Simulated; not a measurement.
# Tl4F6C2, r2SCAN: a self-consistent calculation at fixed positions

Program: an electronic-structure code (development build), plane waves with its own PAW datasets. The cell is a known structure type with other elements put in, at an estimated volume, with no exact symmetry. It was generated, and needn't be a real material.

## Input

Lengths are in Å, energies in eV and positions fractional. Keys for the starting density, mixing and convergence are left out.

```yaml
crystal:
  lattice:
    - [0.02316885, 5.38519013, -0.0070851]
    - [6.24560567, -2.66555756, -0.10859913]
    - [-2.15169054, 2.69114613, -6.16386148]
  atoms:
    - { symbol: Tl, position: [0.056359, 0.82081, 0.720005] }
    - { symbol: Tl, position: [0.937398, 0.183025, 0.306146] }
    - { symbol: Tl, position: [0.368609, 0.455326, 0.73695] }
    - { symbol: Tl, position: [0.606788, 0.536257, 0.272826] }
    - { symbol: F, position: [0.363437, 0.205547, 0.998657] }
    - { symbol: F, position: [0.188028, 0.819069, 0.009807] }
    - { symbol: F, position: [0.61893, 0.792974, 0.010937] }
    - { symbol: F, position: [0.838505, 0.193024, 0.956153] }
    - { symbol: F, position: [0.682637, 0.006444, 0.660033] }
    - { symbol: F, position: [0.343188, 0.000166, 0.328181] }
    - { symbol: C, position: [0.60283, 0.113744, 0.895924] }
    - { symbol: C, position: [0.392073, 0.859732, 0.090297] }
kpoints:
  mp_grid: { grid: [4, 3, 3], shift: [0.5, 0.5, 0.5] }
magnetization:
  spin_polarized: false
scf:
  occupations: { method: fermi_dirac }
  lower_state_search: "off"
hamiltonian:
  pseudopotentials: { kind: paw }
  xc: r2scan
basis:
  ecutwfc: 500
```

## Result

- Free energy: -51180.8494 eV per cell, -4265.0708 eV per atom (its zero depends on the PAW datasets)
- Energy extrapolated to zero smearing: -51180.7811 eV per cell
- Valence electrons: 102
- k-points at the start of the run: 18
- Spin: not polarised

Electrons near each atom are the smooth valence density's integral over a sphere (radii in Å: Tl 1.40, F 0.96, C 1.06). The spheres may overlap, only waves up to 11 Å⁻¹ are summed, and the values aren't ionic charges.

| Atom | Electrons |
|---|---|
| Tl 1 | 11.25 |
| Tl 2 | 11.22 |
| Tl 3 | 11.25 |
| Tl 4 | 11.23 |
| F 5 | 6.80 |
| F 6 | 6.94 |
| F 7 | 6.93 |
| F 8 | 6.89 |
| F 9 | 6.75 |
| F 10 | 6.71 |
| C 11 | 4.73 |
| C 12 | 5.18 |

Long-wave Fourier components of the smooth valence density, as its integral over the cell times exp(-iG·r), in electrons:

| h k l | d, Å | Re | Im |
|---|---|---|---|
| 0 0 1 | 6.198 | 16.4 | 1.50 |
| 0 1 0 | 5.941 | 14.2 | -0.70 |
| 0 1 -1 | 5.178 | 12.8 | 1.03 |
| 1 0 0 | 4.789 | -9.82 | -1.40 |
| 1 -1 1 | 4.766 | -6.08 | -1.30 |
| 1 0 1 | 4.386 | -0.41 | 0.31 |
| 1 -1 0 | 4.356 | 3.96 | 2.28 |
| 0 1 1 | 3.741 | -1.27 | 2.44 |
| 1 0 -1 | 3.385 | -10.1 | -5.25 |
| 1 -1 2 | 3.383 | -13.2 | -0.25 |
| 1 1 0 | 3.312 | 14.5 | -0.47 |
| 1 -2 1 | 3.284 | 10.9 | -1.19 |
| 0 1 -2 | 3.189 | -1.76 | -0.26 |
| 0 0 2 | 3.099 | -8.98 | 4.06 |

This state isn't known to be the ground state.
